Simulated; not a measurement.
# C4OsSb, a composed functional: a self-consistent calculation at fixed positions

Program: an electronic-structure code (development build), plane waves with its own PAW datasets. The cell is a crystal's, with a point defect. It was generated, and needn't be a real material.

## Input

Lengths are in Å, energies in eV and positions fractional. Keys for the starting density, mixing and convergence are left out.

```yaml
crystal:
  lattice:
    - [3.104663, 3.248497, 0.050247]
    - [3.42252, -3.551198, 0.07045]
    - [-0.054191, 0.008638, -2.818857]
  atoms:
    - { symbol: C, position: [0.159996, 0.817222, 0.5168] }
    - { symbol: C, position: [0.831899, 0.176499, 0.505784] }
    - { symbol: Os, position: [0.999623, 0.989879, 0.00941] }
    - { symbol: C, position: [0.274333, 0.29017, 0.001958] }
    - { symbol: C, position: [0.726815, 0.69739, 0.989928] }
    - { symbol: Sb, position: [0.417999, 0.504741, 0.493651] }
kpoints:
  mp_grid: { grid: [4, 4, 6], shift: [0.0, 0.0, 0.0] }
magnetization:
  spin_polarized: false
scf:
  occupations: { method: fermi_dirac }
  lower_state_search: "off"
hamiltonian:
  pseudopotentials: { kind: paw }
  xc: { exchange: slater, correlation: none }
basis:
  ecutwfc: 420
```

## Result

- Free energy: -18016.1533 eV per cell, -3002.6922 eV per atom (its zero depends on the PAW datasets)
- Energy extrapolated to zero smearing: -18016.0945 eV per cell
- Valence electrons: 47
- k-points at the start of the run: 52
- Spin: not polarised

Electrons near each atom are the smooth valence density's integral over a sphere (radii in Å: C 1.06, Os 1.40, Sb 1.40). The spheres may overlap, only waves up to 11 Å⁻¹ are summed, and the values aren't ionic charges.

| Atom | Electrons |
|---|---|
| C 1 | 4.46 |
| C 2 | 4.01 |
| Os 3 | 17.00 |
| C 4 | 4.42 |
| C 5 | 3.90 |
| Sb 6 | 14.46 |

Long-wave Fourier components of the smooth valence density, as its integral over the cell times exp(-iG·r), in electrons:

| h k l | d, Å | Re | Im |
|---|---|---|---|
| 0 1 0 | 4.926 | 1.66 | 1.08 |
| 1 0 0 | 4.489 | 4.39 | -5.56 |
| 1 -1 0 | 3.389 | 20.6 | 4.11 |
| 1 1 0 | 3.251 | 18.3 | 5.15 |
| 0 0 1 | 2.817 | 0.21 | -0.42 |
| 0 1 -1 | 2.479 | 12.2 | 0.04 |
| 0 2 0 | 2.463 | 9.14 | 0.28 |
| 0 1 1 | 2.414 | 11.4 | -0.06 |
| 1 0 -1 | 2.412 | 11.0 | 3.55 |
| 1 0 1 | 2.361 | 10.4 | 3.39 |
| 2 0 0 | 2.244 | 5.13 | 5.76 |
| 1 -2 0 | 2.198 | -3.76 | -4.11 |
| 1 -1 1 | 2.170 | 5.01 | -4.37 |
| 1 1 -1 | 2.170 | -5.55 | -2.35 |

This state isn't known to be the ground state.
